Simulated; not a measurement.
# Ag2Cd3Au2, r2SCAN: a self-consistent calculation at fixed positions

Program: an electronic-structure code (development build), plane waves with its own PAW datasets. The cell is a crystal's, with a point defect. It was generated, and needn't be a real material.

## Input

Lengths are in Å, energies in eV and positions fractional. Keys for the starting density, mixing and convergence are left out.

```yaml
crystal:
  lattice:
    - [-3.346276, -0.031741, 3.378821]
    - [3.262249, 0.057029, 3.294794]
    - [0.088771, 6.501405, 0.025288]
  atoms:
    - { symbol: Ag, position: [0.019941, 0.940689, 0.001033] }
    - { symbol: Ag, position: [0.443099, 0.508502, 0.511161] }
    - { symbol: Cd, position: [0.05181, 0.508796, 0.280993] }
    - { symbol: Cd, position: [0.454409, 0.010527, 0.744069] }
    - { symbol: Cd, position: [0.507675, 0.032242, 0.239333] }
    - { symbol: Au, position: [0.94439, 0.079132, 0.521392] }
    - { symbol: Au, position: [0.493929, 0.482165, 0.986503] }
kpoints:
  mp_grid: { grid: [4, 4, 3], shift: [0.5, 0.0, 0.5] }
magnetization:
  spin_polarized: false
scf:
  occupations: { method: fermi_dirac }
  lower_state_search: "off"
hamiltonian:
  pseudopotentials: { kind: paw }
  xc: r2scan
basis:
  ecutwfc: 500
```

## Result

- Free energy: -66338.6290 eV per cell, -9476.9470 eV per atom (its zero depends on the PAW datasets)
- Energy extrapolated to zero smearing: -66338.5898 eV per cell
- Valence electrons: 136
- k-points at the start of the run: 24
- Spin: not polarised

Electrons near each atom are the smooth valence density's integral over a sphere (radii in Å: Ag 1.40, Cd 1.40, Au 1.40). The spheres may overlap, only waves up to 11 Å⁻¹ are summed, and the values aren't ionic charges.

| Atom | Electrons |
|---|---|
| Ag 1 | 18.05 |
| Ag 2 | 18.19 |
| Cd 3 | 18.96 |
| Cd 4 | 18.88 |
| Cd 5 | 18.83 |
| Au 6 | 17.90 |
| Au 7 | 17.86 |

Long-wave Fourier components of the smooth valence density, as its integral over the cell times exp(-iG·r), in electrons:

| h k l | d, Å | Re | Im |
|---|---|---|---|
| 0 0 1 | 6.500 | -2.82 | -12.9 |
| 1 0 0 | 4.755 | -17.0 | -12.2 |
| 0 1 0 | 4.635 | 13.4 | -5.99 |
| 1 0 -1 | 3.863 | -2.17 | 13.4 |
| 0 1 1 | 3.819 | 5.28 | 24.0 |
| 1 0 1 | 3.813 | -2.13 | -15.0 |
| 0 1 -1 | 3.730 | 5.74 | -5.39 |
| 1 1 0 | 3.336 | 10.1 | 13.2 |
| 1 -1 0 | 3.303 | 3.94 | 4.21 |
| 0 0 2 | 3.250 | 9.75 | -0.81 |
| 1 1 1 | 2.978 | 13.3 | 17.4 |
| 1 -1 -1 | 2.977 | 0.96 | -37.2 |
| 1 1 -1 | 2.958 | -8.65 | -13.1 |
| 1 -1 1 | 2.912 | 10.0 | -5.19 |

This state isn't known to be the ground state.
